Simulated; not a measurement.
# F, PBE: a self-consistent calculation at fixed positions

Program: an electronic-structure code (development build), plane waves with its own PAW datasets. The system is an isolated atom, molecule or cluster in a periodic box.

## Input

Lengths are in Å, energies in eV and positions fractional. Keys for the starting density, mixing and convergence are left out.

```yaml
crystal:
  lattice:
    - [8.245414, 0.0, 0.0]
    - [0.0, 7.383007, 0.0]
    - [0.0, 0.0, 8.131148]
  atoms:
    - { symbol: F, position: [0.345752, 0.437313, 0.839866] }
kpoints:
  mp_grid: { grid: [1, 1, 1], shift: [0.0, 0.0, 0.0] }
magnetization:
  spin_polarized: false
scf:
  occupations: { method: fermi_dirac }
  lower_state_search: "off"
hamiltonian:
  pseudopotentials: { kind: paw }
  xc: pbe
basis:
  ecutwfc: 420
```

## Result

- Free energy: -804.0299 eV per cell, -804.0299 eV per atom (its zero depends on the PAW datasets)
- Energy extrapolated to zero smearing: -803.8948 eV per cell
- Valence electrons: 7
- k-points at the start of the run: 1
- Spin: not polarised

Electrons near each atom are the smooth valence density's integral over a sphere (radii in Å: F 0.96). The spheres may overlap, only waves up to 11 Å⁻¹ are summed, and the values aren't ionic charges.

| Atom | Electrons |
|---|---|
| F 1 | 6.24 |

Long-wave Fourier components of the smooth valence density, as its integral over the cell times exp(-iG·r), in electrons:

| h k l | d, Å | Re | Im |
|---|---|---|---|
| 1 0 0 | 8.245 | -3.80 | -5.54 |
| 0 0 1 | 8.131 | 3.59 | 5.67 |
| 0 1 0 | 7.383 | -6.14 | -2.55 |
| 1 0 1 | 5.790 | 2.54 | -5.93 |
| 1 0 -1 | 5.790 | -6.44 | 0.24 |
| 1 1 0 | 5.500 | 1.32 | 6.26 |
| 1 -1 0 | 5.500 | 5.37 | 3.48 |
| 0 1 1 | 5.466 | -1.09 | -6.29 |
| 0 1 -1 | 5.466 | -5.23 | 3.67 |
| 1 1 1 | 4.556 | -4.40 | 4.29 |
| 1 1 -1 | 4.556 | 5.76 | 2.15 |
| 1 -1 1 | 4.556 | -0.07 | 6.14 |
| 1 -1 -1 | 4.556 | 5.58 | -2.57 |
| 2 0 0 | 4.123 | -2.15 | 5.58 |

This state isn't known to be the ground state.
